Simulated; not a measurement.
# CdHgC2, PBEsol with spin-orbit coupling: a self-consistent calculation at fixed positions

Program: an electronic-structure code (development build), plane waves with its own PAW datasets. The cell is a known structure type with other elements put in, at an estimated volume. It was generated, and needn't be a real material.

## Input

Lengths are in Å, energies in eV and positions fractional. Keys for the starting density, mixing and convergence are left out.

```yaml
crystal:
  lattice:
    - [2.9206, 1.699294, 0.0]
    - [2.9206, -1.699294, 0.0]
    - [0.127211, 0.0, -5.783684]
  atoms:
    - { symbol: Cd, position: [0.0, 0.0, 0.0] }
    - { symbol: Hg, position: [0.5, 0.5, 0.5] }
    - { symbol: C, position: [0.3343, 0.3343, 0.2067] }
    - { symbol: C, position: [0.6657, 0.6657, 0.7933] }
kpoints:
  mp_grid: { grid: [6, 6, 3], shift: [0.0, 0.0, 0.0] }
magnetization:
  noncollinear: true
  spin_orbit: true
scf:
  occupations: { method: fermi_dirac }
hamiltonian:
  pseudopotentials: { kind: paw_fr }
  xc: pbesol
basis:
  ecutwfc: 420
```

## Result

- Free energy: -22379.5420 eV per cell, -5594.8855 eV per atom (its zero depends on the PAW datasets)
- Energy extrapolated to zero smearing: -22379.5051 eV per cell
- Valence electrons: 48
- k-points at the start of the run: 34
- Spin: spinor wavefunctions, with every site's spin moment under 0.01 μB

Electrons near each atom are the smooth valence density's integral over a sphere (radii in Å: Cd 1.40, Hg 1.40, C 1.06). The spheres may overlap, only waves up to 11 Å⁻¹ are summed, and the values aren't ionic charges.

| Atom | Electrons |
|---|---|
| Cd 1 | 19.09 |
| Hg 2 | 19.02 |
| C 3 | 3.58 |
| C 4 | 3.58 |

Long-wave Fourier components of the smooth valence density, as its integral over the cell times exp(-iG·r), in electrons:

| h k l | d, Å | Re | Im |
|---|---|---|---|
| 0 0 1 | 5.784 | 2.22 | 0.00 |
| 0 1 0 | 2.937 | -1.24 | 0.00 |
| 1 0 0 | 2.937 | -1.24 | 0.00 |
| 1 1 0 | 2.920 | 23.1 | 0.00 |
| 0 0 2 | 2.892 | 21.4 | 0.00 |
| 0 1 1 | 2.631 | 19.4 | 0.00 |
| 1 0 1 | 2.631 | 19.4 | 0.00 |
| 1 1 1 | 2.630 | 3.84 | 0.00 |
| 0 1 -1 | 2.607 | 25.6 | 0.00 |
| 1 0 -1 | 2.607 | 25.6 | 0.00 |
| 1 1 -1 | 2.584 | -2.50 | 0.00 |
| 1 1 2 | 2.078 | 19.9 | 0.00 |
| 0 1 2 | 2.072 | 1.36 | 0.00 |
| 1 0 2 | 2.072 | 1.36 | 0.00 |

This state isn't known to be the ground state.
